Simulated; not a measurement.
# Si2Te3, a composed functional: a self-consistent calculation at fixed positions

Program: an electronic-structure code (development build), plane waves with its own PAW datasets. The cell is a known structure type with other elements put in, then strained and with its atoms displaced. It was generated, and needn't be a real material.

## Input

Lengths are in Å, energies in eV and positions fractional. Keys for the starting density, mixing and convergence are left out.

```yaml
crystal:
  lattice:
    - [3.440434, 5.922932, -0.0142]
    - [-3.442555, 5.924157, 0.014723]
    - [-0.029165, 0.000304, 6.925701]
  atoms:
    - { symbol: Si, position: [0.325567, 0.338387, 0.502033] }
    - { symbol: Si, position: [0.999394, 0.993431, 0.332237] }
    - { symbol: Te, position: [0.992993, 0.66325, 0.223409] }
    - { symbol: Te, position: [0.34447, 0.994645, 0.234027] }
    - { symbol: Te, position: [0.65812, 0.337229, 0.234033] }
kpoints:
  mp_grid: { grid: [2, 2, 2], shift: [0, 0, 0] }
magnetization:
  spin_polarized: false
scf:
  occupations: { method: fermi_dirac }
hamiltonian:
  pseudopotentials: { kind: paw }
  xc:
    exchange: pbe
    correlation: pbe
    exx: { coeff: 0.48, omega: 0.325 }
basis:
  ecutwfc: 420
```

## Result

The hybrid ran on the mesh above. Its free energy and density were then corrected to a 3×3×3 mesh, by adding the change that a PBE run showed between the two meshes.

- Free energy: -22235.9231 eV per cell, -4447.1846 eV per atom (its zero depends on the PAW datasets)
- Valence electrons: 56
- k-points at the start of the run: 8
- Spin: not polarised

Electrons near each atom are the smooth valence density's integral over a sphere (radii in Å: Si 1.40, Te 1.40). The spheres may overlap, only waves up to 11 Å⁻¹ are summed, and the values aren't ionic charges.

| Atom | Electrons |
|---|---|
| Si 1 | 2.62 |
| Si 2 | 3.32 |
| Te 3 | 14.10 |
| Te 4 | 14.07 |
| Te 5 | 14.08 |

Long-wave Fourier components of the smooth valence density, as its integral over the cell times exp(-iG·r), in electrons:

| h k l | d, Å | Re | Im |
|---|---|---|---|
| 0 0 1 | 6.926 | 0.70 | -45.1 |
| 0 1 0 | 5.952 | 0.72 | -1.72 |
| 1 0 0 | 5.950 | 0.00 | -1.68 |
| 1 1 0 | 5.923 | 0.11 | 2.61 |
| 0 1 1 | 4.530 | 0.16 | 0.95 |
| 1 0 -1 | 4.529 | 0.01 | 2.42 |
| 1 1 1 | 4.502 | -0.28 | -1.97 |
| 1 1 -1 | 4.501 | -0.53 | -0.17 |
| 0 1 -1 | 4.498 | -0.75 | 3.88 |
| 1 0 1 | 4.497 | 1.41 | 1.38 |
| 0 0 2 | 3.463 | -30.1 | -6.20 |
| 1 -1 0 | 3.441 | -12.9 | -27.1 |
| 1 2 0 | 3.426 | -12.1 | -27.5 |
| 2 1 0 | 3.425 | -13.6 | 26.7 |

This state isn't known to be the ground state.
